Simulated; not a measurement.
# F6NaZnCs2, a composed functional: a self-consistent calculation at fixed positions

Program: an electronic-structure code (development build), plane waves with its own PAW datasets. The cell is a known structure type with other elements put in, at an estimated volume. It was generated, and needn't be a real material.

## Input

Lengths are in Å, energies in eV and positions fractional. Keys for the starting density, mixing and convergence are left out.

```yaml
crystal:
  lattice:
    - [0.0, 4.415796, 4.415796]
    - [4.415796, 0.0, 4.415796]
    - [4.415796, 4.415796, 0.0]
  atoms:
    - { symbol: F, position: [0.785, 0.215, 0.215] }
    - { symbol: F, position: [0.215, 0.785, 0.215] }
    - { symbol: F, position: [0.215, 0.785, 0.785] }
    - { symbol: F, position: [0.785, 0.215, 0.785] }
    - { symbol: F, position: [0.215, 0.215, 0.785] }
    - { symbol: F, position: [0.785, 0.785, 0.215] }
    - { symbol: Na, position: [0.5, 0.5, 0.5] }
    - { symbol: Zn, position: [0.0, 0.0, 0.0] }
    - { symbol: Cs, position: [0.25, 0.25, 0.25] }
    - { symbol: Cs, position: [0.75, 0.75, 0.75] }
kpoints:
  mp_grid: { grid: [4, 4, 4], shift: [0.0, 0.0, 0.0] }
magnetization:
  spin_polarized: false
scf:
  occupations: { method: fermi_dirac }
  lower_state_search: "off"
hamiltonian:
  pseudopotentials: { kind: paw }
  xc:
    exchange: { pbe: { weight: 1.0, kappa: 1.008, mu: 0.1494 } }
    correlation: { pbe: { weight: 1.0, beta: 0.0858 } }
basis:
  ecutwfc: 420
```

## Result

- Free energy: -20766.4256 eV per cell, -2076.6426 eV per atom (its zero depends on the PAW datasets)
- Energy extrapolated to zero smearing: -20766.3201 eV per cell
- Valence electrons: 81
- k-points at the start of the run: 8
- Spin: not polarised

Electrons near each atom are the smooth valence density's integral over a sphere (radii in Å: F 0.96, Na 1.40, Zn 1.40, Cs 1.40). The spheres may overlap, only waves up to 11 Å⁻¹ are summed, and the values aren't ionic charges.

| Atom | Electrons |
|---|---|
| F 1 | 6.68 |
| F 2 | 6.68 |
| F 3 | 6.68 |
| F 4 | 6.68 |
| F 5 | 6.68 |
| F 6 | 6.68 |
| Na 7 | 8.19 |
| Zn 8 | 12.57 |
| Cs 9 | 6.71 |
| Cs 10 | 6.71 |

Long-wave Fourier components of the smooth valence density, as its integral over the cell times exp(-iG·r), in electrons:

| h k l | d, Å | Re | Im |
|---|---|---|---|
| 0 0 1 | 5.099 | 11.0 | 0.00 |
| 0 1 0 | 5.099 | 11.0 | 0.00 |
| 1 0 0 | 5.099 | 11.0 | 0.00 |
| 1 1 1 | 5.099 | 11.0 | 0.00 |
| 0 1 1 | 4.416 | 20.6 | 0.00 |
| 1 0 1 | 4.416 | 20.6 | 0.00 |
| 1 1 0 | 4.416 | 20.6 | 0.00 |
| 0 1 -1 | 3.122 | 12.5 | 0.00 |
| 1 0 -1 | 3.122 | 12.5 | 0.00 |
| 1 1 2 | 3.122 | 12.5 | 0.00 |
| 1 2 1 | 3.122 | 12.5 | 0.00 |
| 1 -1 0 | 3.122 | 12.5 | 0.00 |
| 2 1 1 | 3.122 | 12.5 | 0.00 |
| 0 1 2 | 2.663 | -0.41 | 0.00 |

This state isn't known to be the ground state.
